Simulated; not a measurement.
# Sb2Fe2O6, a composed functional: a self-consistent calculation at fixed positions

Program: an electronic-structure code (development build), plane waves with its own PAW datasets. The cell is a known structure type with other elements put in, at an estimated volume. It was generated, and needn't be a real material.

## Input

Lengths are in Å, energies in eV and positions fractional. Keys for the starting density, mixing and convergence are left out.

```yaml
crystal:
  lattice:
    - [5.48230509, 0.0, 0.0]
    - [-2.74115255, 4.74781586, 0.0]
    - [0.0, -3.1652069, 4.54312859]
  atoms:
    - { symbol: Sb, position: [0.0, 0.0, 0.0] }
    - { symbol: Sb, position: [0.5, 0.0, 0.5] }
    - { symbol: Fe, position: [0.22021, 0.44042, 0.66063] }
    - { symbol: Fe, position: [0.72021, 0.44042, 0.16063] }
    - { symbol: O, position: [0.39873, 0.92176, 0.85549] }
    - { symbol: O, position: [0.93373, 0.33246, 0.85549] }
    - { symbol: O, position: [0.52303, 0.45676, 0.85549] }
    - { symbol: O, position: [0.43373, 0.45676, 0.35549] }
    - { symbol: O, position: [0.02303, 0.92176, 0.35549] }
    - { symbol: O, position: [0.89873, 0.33246, 0.35549] }
kpoints:
  mp_grid: { grid: [4, 5, 4], shift: [0.0, 0.5, 0.5] }
magnetization:
  spin_polarized: false
scf:
  occupations: { method: fermi_dirac, width: 0.0309 }
  lower_state_search: "off"
hamiltonian:
  pseudopotentials: { kind: paw }
  xc: { exchange: r2scan, correlation: pbe }
basis:
  ecutwfc: 500
```

## Result

- Free energy: -25375.3338 eV per cell, -2537.5334 eV per atom (its zero depends on the PAW datasets)
- Energy extrapolated to zero smearing: -25375.3244 eV per cell
- Valence electrons: 98
- k-points at the start of the run: 40
- Spin: not polarised

Electrons near each atom are the smooth valence density's integral over a sphere (radii in Å: Sb 1.40, Fe 1.40, O 0.95). The spheres may overlap, only waves up to 11 Å⁻¹ are summed, and the values aren't ionic charges.

| Atom | Electrons |
|---|---|
| Sb 1 | 12.80 |
| Sb 2 | 12.80 |
| Fe 3 | 16.33 |
| Fe 4 | 16.33 |
| O 5 | 5.70 |
| O 6 | 5.70 |
| O 7 | 5.70 |
| O 8 | 5.70 |
| O 9 | 5.70 |
| O 10 | 5.70 |

Long-wave Fourier components of the smooth valence density, as its integral over the cell times exp(-iG·r), in electrons:

| h k l | d, Å | Re | Im |
|---|---|---|---|
| 1 -1 1 | 3.896 | -8.80 | -16.0 |
| 0 1 0 | 3.896 | -8.80 | -16.0 |
| 1 0 -1 | 3.896 | -8.79 | 16.0 |
| 0 1 -2 | 2.768 | 27.9 | -8.73 |
| 1 0 1 | 2.768 | 27.9 | 8.73 |
| 1 -1 -1 | 2.768 | 27.9 | -8.73 |
| 1 -2 1 | 2.741 | 28.4 | 0.00 |
| 1 1 -1 | 2.741 | 28.4 | 0.00 |
| 2 -1 0 | 2.741 | 28.4 | 0.00 |
| 1 1 0 | 2.347 | 8.47 | -6.53 |
| 1 1 -2 | 2.347 | -8.47 | -6.53 |
| 1 -2 0 | 2.347 | -8.47 | -6.53 |
| 1 -2 2 | 2.347 | 8.47 | -6.53 |
| 2 -1 1 | 2.347 | -8.47 | 6.53 |

This state isn't known to be the ground state.
